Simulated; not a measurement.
# S8Lu4Cd2, PBE: a self-consistent calculation at fixed positions

Program: an electronic-structure code (development build), plane waves with its own PAW datasets. The cell is strained, with displaced atoms. It was generated, and needn't be a real material.

## Input

Lengths are in Å, energies in eV and positions fractional. Keys for the starting density, mixing and convergence are left out.

```yaml
crystal:
  lattice:
    - [-0.42363, 5.388162, 5.5687]
    - [5.259105, -0.173444, 5.318513]
    - [5.455187, 5.334057, -0.369526]
  atoms:
    - { symbol: S, position: [0.382639, 0.379055, 0.369594] }
    - { symbol: S, position: [0.386025, 0.88717, 0.866047] }
    - { symbol: S, position: [0.36424, 0.37411, 0.867861] }
    - { symbol: S, position: [0.870294, 0.391537, 0.871682] }
    - { symbol: S, position: [0.862297, 0.37658, 0.382593] }
    - { symbol: S, position: [0.860599, 0.868514, 0.874822] }
    - { symbol: S, position: [0.368849, 0.873384, 0.372765] }
    - { symbol: S, position: [0.865175, 0.874375, 0.37821] }
    - { symbol: Lu, position: [0.621283, 0.630673, 0.624122] }
    - { symbol: Lu, position: [0.111947, 0.633657, 0.628755] }
    - { symbol: Lu, position: [0.608974, 0.635311, 0.119656] }
    - { symbol: Lu, position: [0.626859, 0.116319, 0.626022] }
    - { symbol: Cd, position: [0.999353, 0.997396, 0.006134] }
    - { symbol: Cd, position: [0.252625, 0.254931, 0.254153] }
kpoints:
  mp_grid: { grid: [3, 3, 3], shift: [0.0, 0.5, 0.5] }
magnetization:
  spin_polarized: false
scf:
  occupations: { method: fermi_dirac }
  lower_state_search: "off"
hamiltonian:
  pseudopotentials: { kind: paw }
  xc: pbe
basis:
  ecutwfc: 420
```

## Result

- Free energy: -82676.7018 eV per cell, -5905.4787 eV per atom (its zero depends on the PAW datasets)
- Energy extrapolated to zero smearing: -82676.7016 eV per cell
- Valence electrons: 188
- k-points at the start of the run: 14
- Spin: not polarised

Electrons near each atom are the smooth valence density's integral over a sphere (radii in Å: S 1.32, Lu 1.40, Cd 1.40). The spheres may overlap, only waves up to 11 Å⁻¹ are summed, and the values aren't ionic charges.

| Atom | Electrons |
|---|---|
| S 1 | 5.53 |
| S 2 | 5.43 |
| S 3 | 5.37 |
| S 4 | 5.42 |
| S 5 | 5.35 |
| S 6 | 5.48 |
| S 7 | 5.43 |
| S 8 | 5.42 |
| Lu 9 | 22.78 |
| Lu 10 | 22.77 |
| Lu 11 | 22.81 |
| Lu 12 | 22.83 |
| Cd 13 | 18.79 |
| Cd 14 | 18.94 |

Long-wave Fourier components of the smooth valence density, as its integral over the cell times exp(-iG·r), in electrons:

| h k l | d, Å | Re | Im |
|---|---|---|---|
| 1 0 0 | 6.673 | -15.6 | 14.4 |
| 0 0 1 | 6.584 | -13.9 | 14.6 |
| 0 1 0 | 6.297 | -11.4 | 17.6 |
| 1 1 1 | 6.034 | -12.1 | -17.4 |
| 1 1 0 | 5.601 | -2.47 | 1.17 |
| 0 1 1 | 5.540 | -2.70 | 0.67 |
| 1 0 1 | 5.443 | -3.98 | -0.10 |
| 1 0 -1 | 4.178 | 31.9 | -2.65 |
| 1 -1 0 | 3.969 | 31.0 | 2.63 |
| 0 1 -1 | 3.953 | 31.1 | 0.22 |
| 2 1 1 | 3.856 | 30.5 | 1.27 |
| 1 1 2 | 3.801 | 30.5 | -5.39 |
| 1 2 1 | 3.737 | 30.3 | -3.45 |
| 1 1 -1 | 3.483 | 40.6 | -36.8 |

This state isn't known to be the ground state.
